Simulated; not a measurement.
# Lu2Sc2S6, Hartree-Fock: a self-consistent calculation at fixed positions

Program: an electronic-structure code (development build), plane waves with its own PAW datasets. The cell is a known structure type with other elements put in, at an estimated volume. It was generated, and needn't be a real material.

## Input

Lengths are in Å, energies in eV and positions fractional. Keys for the starting density, mixing and convergence are left out.

```yaml
crystal:
  lattice:
    - [3.738077, 0.0, 0.0]
    - [1.869039, -6.035749, 0.0]
    - [0.0, 0.0, -9.150813]
  atoms:
    - { symbol: Lu, position: [0.7484, 0.5032, 0.75] }
    - { symbol: Lu, position: [0.2516, 0.4968, 0.25] }
    - { symbol: Sc, position: [0.0, 0.0, 0.0] }
    - { symbol: Sc, position: [0.0, 0.0, 0.5] }
    - { symbol: S, position: [0.35889, 0.28222, 0.9397] }
    - { symbol: S, position: [0.64111, 0.71778, 0.4397] }
    - { symbol: S, position: [0.64111, 0.71778, 0.0603] }
    - { symbol: S, position: [0.35889, 0.28222, 0.5603] }
    - { symbol: S, position: [0.08026, 0.83948, 0.75] }
    - { symbol: S, position: [0.91974, 0.16052, 0.25] }
kpoints:
  mp_grid: { grid: [3, 2, 1], shift: [0, 0, 0] }
magnetization:
  spin_polarized: false
scf:
  occupations: { method: fermi_dirac, width: 0.0717 }
hamiltonian:
  pseudopotentials: { kind: paw }
  xc: hf
basis:
  ecutwfc: 420
```

## Result

The hybrid ran on the mesh above. Its free energy and density were then corrected to a 5×3×2 mesh, by adding the change that a PBE run showed between the two meshes.

- Free energy: -38798.6606 eV per cell, -3879.8661 eV per atom (its zero depends on the PAW datasets)
- Valence electrons: 108
- k-points at the start of the run: 4
- Spin: not polarised

Electrons near each atom are the smooth valence density's integral over a sphere (radii in Å: Lu 1.40, Sc 1.40, S 1.32). The spheres may overlap, only waves up to 11 Å⁻¹ are summed, and the values aren't ionic charges.

| Atom | Electrons |
|---|---|
| Lu 1 | 22.52 |
| Lu 2 | 22.52 |
| Sc 3 | 9.36 |
| Sc 4 | 9.36 |
| S 5 | 5.54 |
| S 6 | 5.54 |
| S 7 | 5.54 |
| S 8 | 5.54 |
| S 9 | 5.62 |
| S 10 | 5.62 |

Long-wave Fourier components of the smooth valence density, as its integral over the cell times exp(-iG·r), in electrons:

| h k l | d, Å | Re | Im |
|---|---|---|---|
| 0 1 0 | 6.036 | -24.6 | 0.00 |
| 0 1 1 | 5.038 | -2.05 | 0.00 |
| 0 1 -1 | 5.038 | 2.05 | 0.00 |
| 0 0 2 | 4.575 | -21.0 | 0.00 |
| 0 1 2 | 3.646 | 45.7 | 0.00 |
| 0 1 -2 | 3.646 | 45.7 | 0.00 |
| 1 1 0 | 3.571 | 10.6 | 0.00 |
| 1 0 0 | 3.571 | 10.6 | 0.00 |
| 1 1 1 | 3.326 | 29.2 | 0.00 |
| 1 1 -1 | 3.326 | -29.2 | 0.00 |
| 1 0 1 | 3.326 | -29.2 | 0.00 |
| 1 0 -1 | 3.326 | 29.2 | 0.00 |
| 0 2 0 | 3.018 | 34.0 | 0.00 |
| 0 2 1 | 2.866 | -4.61 | 0.00 |

This state isn't known to be the ground state.
